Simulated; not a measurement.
# La2NiO4, r2SCAN: a self-consistent calculation at fixed positions

Program: an electronic-structure code (development build), plane waves with its own PAW datasets. The cell matches entry 2002192 of the Crystallography Open Database, at 1.018 times its volume per atom.

## Input

Lengths are in Å, energies in eV and positions fractional. Keys for the starting density, mixing and convergence are left out.

```yaml
crystal:
  lattice:
    - [-1.94606929, 1.94606929, 6.36081473]
    - [1.94606929, -1.94606929, 6.36081473]
    - [1.94606929, 1.94606929, -6.36081473]
  atoms:
    - { symbol: La, position: [0.3614, 0.3614, 0.0] }
    - { symbol: La, position: [0.6386, 0.6386, 0.0] }
    - { symbol: Ni, position: [0.0, 0.0, 0.0] }
    - { symbol: O, position: [0.5, 0.0, 0.5] }
    - { symbol: O, position: [0.0, 0.5, 0.5] }
    - { symbol: O, position: [0.177, 0.177, 0.0] }
    - { symbol: O, position: [0.823, 0.823, 0.0] }
kpoints:
  mp_grid: { grid: [5, 5, 6], shift: [0.5, 0.5, 0.5] }
magnetization:
  spin_polarized: false
scf:
  occupations: { method: fermi_dirac }
  lower_state_search: "off"
hamiltonian:
  pseudopotentials: { kind: paw }
  xc: r2scan
basis:
  ecutwfc: 500
```

## Result

- Free energy: -20658.4306 eV per cell, -2951.2044 eV per atom (its zero depends on the PAW datasets)
- Energy extrapolated to zero smearing: -20658.3918 eV per cell
- Valence electrons: 64
- k-points at the start of the run: 45
- Spin: not polarised

Electrons near each atom are the smooth valence density's integral over a sphere (radii in Å: La 1.40, Ni 1.38, O 0.95). The spheres may overlap, only waves up to 11 Å⁻¹ are summed, and the values aren't ionic charges.

| Atom | Electrons |
|---|---|
| La 1 | 8.15 |
| La 2 | 8.15 |
| Ni 3 | 18.21 |
| O 4 | 5.75 |
| O 5 | 5.75 |
| O 6 | 5.64 |
| O 7 | 5.64 |

Long-wave Fourier components of the smooth valence density, as its integral over the cell times exp(-iG·r), in electrons:

| h k l | d, Å | Re | Im |
|---|---|---|---|
| 1 1 -1 | 6.361 | 18.3 | 0.00 |
| 0 1 -1 | 3.722 | 12.2 | 0.00 |
| 0 1 0 | 3.722 | 12.2 | 0.00 |
| 1 0 0 | 3.722 | 12.2 | 0.00 |
| 1 0 -1 | 3.722 | 12.2 | 0.00 |
| 2 2 -2 | 3.180 | 12.6 | 0.00 |
| 1 2 -2 | 2.867 | 11.0 | 0.00 |
| 1 2 -1 | 2.867 | 11.0 | 0.00 |
| 2 1 -1 | 2.867 | 11.0 | 0.00 |
| 2 1 -2 | 2.867 | 11.0 | 0.00 |
| 0 0 1 | 2.752 | 20.0 | 0.00 |
| 1 -1 0 | 2.752 | 20.0 | 0.00 |
| 0 2 -1 | 2.526 | -1.47 | 0.00 |
| 1 1 0 | 2.526 | -1.47 | 0.00 |

This state isn't known to be the ground state.
